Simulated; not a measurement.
# OsMgBa2O6, LDA +U with spin-orbit coupling: a self-consistent calculation at fixed positions

Program: an electronic-structure code (development build), plane waves with its own PAW datasets. The cell is a known structure type with other elements put in, at an estimated volume. It was generated, and needn't be a real material.

## Input

Lengths are in Å, energies in eV and positions fractional. Keys for the starting density, mixing and convergence are left out.

```yaml
crystal:
  lattice:
    - [0.0, 4.04251387, 4.04251387]
    - [4.04251387, 0.0, 4.04251387]
    - [4.04251387, 4.04251387, 0.0]
  atoms:
    - { symbol: Os, position: [0.0, 0.0, 0.0] }
    - { symbol: Mg, position: [0.5, 0.5, 0.5] }
    - { symbol: Ba, position: [0.25, 0.25, 0.25] }
    - { symbol: Ba, position: [0.75, 0.75, 0.75] }
    - { symbol: O, position: [0.759739369, 0.240260631, 0.240260631] }
    - { symbol: O, position: [0.240260631, 0.759739369, 0.759739369] }
    - { symbol: O, position: [0.240260631, 0.759739369, 0.240260631] }
    - { symbol: O, position: [0.759739369, 0.240260631, 0.759739369] }
    - { symbol: O, position: [0.240260631, 0.240260631, 0.759739369] }
    - { symbol: O, position: [0.759739369, 0.759739369, 0.240260631] }
kpoints:
  mp_grid: { grid: [4, 4, 4], shift: [0.0, 0.0, 0.0] }
magnetization:
  noncollinear: true
  spin_orbit: true
scf:
  occupations: { method: fermi_dirac, width: 0.0185 }
hamiltonian:
  pseudopotentials: { kind: paw_fr }
  xc: lda
  hubbard:
    projectors: all-electron-ortho-atomic
    sites: [{ species: Os, l: d, u_eff: 2.59 }]
basis:
  ecutwfc: 420
```

## Result

- Free energy: -27953.7479 eV per cell, -2795.3748 eV per atom (its zero depends on the PAW datasets)
- Energy extrapolated to zero smearing: -27953.7474 eV per cell
- Valence electrons: 82
- k-points at the start of the run: 36 (the crystal's symmetry wasn't imposed)
- Spin: spinor wavefunctions, with every site's spin moment under 0.01 μB

Electrons near each atom are the smooth valence density's integral over a sphere (radii in Å: Os 1.40, Mg 1.40, Ba 1.40, O 0.95). The spheres may overlap, only waves up to 11 Å⁻¹ are summed, and the values aren't ionic charges.

| Atom | Electrons |
|---|---|
| Os 1 | 15.70 |
| Mg 2 | 9.58 |
| Ba 3 | 7.41 |
| Ba 4 | 7.41 |
| O 5 | 5.67 |
| O 6 | 5.67 |
| O 7 | 5.67 |
| O 8 | 5.67 |
| O 9 | 5.67 |
| O 10 | 5.67 |

Eigenvalues of the Hubbard occupation matrices (spin and orbital together):

- Os 1 5d: 0.45 0.45 0.45 0.45 0.46 0.46 0.63 0.63 0.90 0.90

Long-wave Fourier components of the smooth valence density, as its integral over the cell times exp(-iG·r), in electrons:

| h k l | d, Å | Re | Im |
|---|---|---|---|
| 0 0 1 | 4.668 | 5.75 | 0.00 |
| 0 1 0 | 4.668 | 5.75 | 0.00 |
| 1 0 0 | 4.668 | 5.75 | 0.00 |
| 1 1 1 | 4.668 | 5.75 | 0.00 |
| 0 1 1 | 4.043 | 18.9 | 0.00 |
| 1 0 1 | 4.043 | 18.9 | 0.00 |
| 1 1 0 | 4.043 | 18.9 | 0.00 |
| 0 1 -1 | 2.858 | 13.0 | 0.00 |
| 1 0 -1 | 2.858 | 13.0 | 0.00 |
| 1 1 2 | 2.858 | 13.0 | 0.00 |
| 1 -1 0 | 2.858 | 13.0 | 0.00 |
| 1 2 1 | 2.858 | 13.0 | 0.00 |
| 2 1 1 | 2.858 | 13.0 | 0.00 |
| 0 1 2 | 2.438 | 0.05 | 0.00 |

A later search on this cell and these settings reached a state 13 meV per atom lower, so the state above isn't the ground state.
